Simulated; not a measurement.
# O6CoReSr2, r2SCAN: a self-consistent calculation at fixed positions

Program: an electronic-structure code (development build), plane waves with its own PAW datasets. The cell is strained, with displaced atoms. It was generated, and needn't be a real material.

## Input

Lengths are in Å, energies in eV and positions fractional. Keys for the starting density, mixing and convergence are left out.

```yaml
crystal:
  lattice:
    - [0.038073, 5.626763, -0.003491]
    - [5.597612, 0.038073, -0.00033]
    - [2.818078, 2.834913, -3.935334]
  atoms:
    - { symbol: O, position: [0.218983, 0.278101, 0.016187] }
    - { symbol: O, position: [0.310914, 0.79159, 0.993034] }
    - { symbol: O, position: [0.766695, 0.701516, 0.989675] }
    - { symbol: O, position: [0.726581, 0.22189, 0.973754] }
    - { symbol: Co, position: [0.994925, 0.989324, 0.008623] }
    - { symbol: Re, position: [0.49201, 0.499086, 0.00562] }
    - { symbol: Sr, position: [0.740511, 0.247133, 0.50732] }
    - { symbol: Sr, position: [0.284926, 0.771943, 0.449911] }
    - { symbol: O, position: [0.261039, 0.269864, 0.477213] }
    - { symbol: O, position: [0.732207, 0.752306, 0.516049] }
kpoints:
  mp_grid: { grid: [4, 4, 5], shift: [0.5, 0.0, 0.0] }
magnetization:
  spin_polarized: false
scf:
  occupations: { method: fermi_dirac }
  lower_state_search: "off"
hamiltonian:
  pseudopotentials: { kind: paw }
  xc: r2scan
basis:
  ecutwfc: 500
```

## Result

- Free energy: -26540.1850 eV per cell, -2654.0185 eV per atom (its zero depends on the PAW datasets)
- Energy extrapolated to zero smearing: -26540.0731 eV per cell
- Valence electrons: 88
- k-points at the start of the run: 40
- Spin: not polarised

Electrons near each atom are the smooth valence density's integral over a sphere (radii in Å: O 0.95, Co 1.39, Re 1.40, Sr 1.40). The spheres may overlap, only waves up to 11 Å⁻¹ are summed, and the values aren't ionic charges.

| Atom | Electrons |
|---|---|
| O 1 | 5.74 |
| O 2 | 5.80 |
| O 3 | 5.78 |
| O 4 | 5.73 |
| Co 5 | 16.72 |
| Re 6 | 14.73 |
| Sr 7 | 8.06 |
| Sr 8 | 8.07 |
| O 9 | 5.79 |
| O 10 | 5.77 |

Long-wave Fourier components of the smooth valence density, as its integral over the cell times exp(-iG·r), in electrons:

| h k l | d, Å | Re | Im |
|---|---|---|---|
| 1 0 1 | 4.579 | -0.05 | -0.48 |
| 1 0 0 | 4.574 | -0.46 | 0.50 |
| 0 1 1 | 4.561 | 3.82 | 0.61 |
| 0 1 0 | 4.560 | 3.81 | 0.61 |
| 1 1 1 | 3.995 | 20.9 | -0.79 |
| 1 -1 0 | 3.942 | 21.3 | 1.74 |
| 0 0 1 | 3.933 | 22.5 | -2.05 |
| 2 0 1 | 2.813 | 21.1 | 1.28 |
| 1 1 2 | 2.804 | 18.0 | 0.66 |
| 1 1 0 | 2.802 | 18.1 | -1.28 |
| 0 2 1 | 2.799 | 21.7 | -1.05 |
| 1 -1 1 | 2.785 | 18.8 | -1.59 |
| 1 -1 -1 | 2.783 | 18.2 | 0.52 |
| 2 1 2 | 2.407 | -0.12 | 0.52 |

This state isn't known to be the ground state.
